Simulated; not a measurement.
# NiBaTb2O5, PBE: a self-consistent calculation at fixed positions

Program: an electronic-structure code (development build), plane waves with its own PAW datasets. The cell is strained, with displaced atoms. It was generated, and needn't be a real material.

## Input

Lengths are in Å, energies in eV and positions fractional. Keys for the starting density, mixing and convergence are left out.

```yaml
crystal:
  lattice:
    - [0.008306, 5.918342, -0.016496]
    - [3.965616, 0.005418, -0.00247]
    - [1.990685, 2.978101, -5.887231]
  atoms:
    - { symbol: Ni, position: [0.480843, 0.491565, 0.008767] }
    - { symbol: Ba, position: [0.987587, 0.996514, 0.006371] }
    - { symbol: Tb, position: [0.685784, 0.192989, 0.613145] }
    - { symbol: Tb, position: [0.306781, 0.790636, 0.398639] }
    - { symbol: O, position: [0.096453, 0.326233, 0.334964] }
    - { symbol: O, position: [0.567457, 0.320102, 0.348658] }
    - { symbol: O, position: [0.91961, 0.677363, 0.644762] }
    - { symbol: O, position: [0.452143, 0.684073, 0.654011] }
    - { symbol: O, position: [0.494864, 0.023009, 0.001347] }
kpoints:
  mp_grid: { grid: [4, 5, 3], shift: [0.5, 0.0, 0.5] }
magnetization:
  spin_polarized: false
scf:
  occupations: { method: fermi_dirac }
  lower_state_search: "off"
hamiltonian:
  pseudopotentials: { kind: paw }
  xc: pbe
basis:
  ecutwfc: 420
```

## Result

- Free energy: -34512.0216 eV per cell, -3834.6691 eV per atom (its zero depends on the PAW datasets)
- Energy extrapolated to zero smearing: -34511.2650 eV per cell
- Valence electrons: 96
- k-points at the start of the run: 30
- Spin: not polarised

Electrons near each atom are the smooth valence density's integral over a sphere (radii in Å: Ni 1.38, Ba 1.40, Tb 1.40, O 0.95). The spheres may overlap, only waves up to 11 Å⁻¹ are summed, and the values aren't ionic charges.

| Atom | Electrons |
|---|---|
| Ni 1 | 17.55 |
| Ba 2 | 7.31 |
| Tb 3 | 17.02 |
| Tb 4 | 17.03 |
| O 5 | 5.56 |
| O 6 | 5.60 |
| O 7 | 5.60 |
| O 8 | 5.60 |
| O 9 | 5.69 |

Long-wave Fourier components of the smooth valence density, as its integral over the cell times exp(-iG·r), in electrons:

| h k l | d, Å | Re | Im |
|---|---|---|---|
| 0 0 1 | 5.878 | -8.99 | -0.68 |
| 1 0 1 | 5.298 | -25.2 | -1.60 |
| 1 0 0 | 5.274 | -27.6 | -1.70 |
| 0 1 1 | 3.759 | -5.53 | -0.84 |
| 0 1 0 | 3.756 | -5.77 | -0.87 |
| 1 1 1 | 3.299 | -9.55 | 1.40 |
| 1 -1 0 | 3.290 | -10.0 | 0.96 |
| 1 0 2 | 3.276 | 7.05 | -1.15 |
| 1 0 -1 | 3.259 | 8.71 | -0.98 |
| 2 0 1 | 2.959 | 26.2 | 4.80 |
| 0 0 2 | 2.939 | 19.8 | -2.55 |
| 1 1 2 | 2.882 | 29.0 | 2.68 |
| 1 -1 1 | 2.873 | 30.0 | -1.13 |
| 1 1 0 | 2.872 | 28.0 | 4.40 |

This state isn't known to be the ground state.
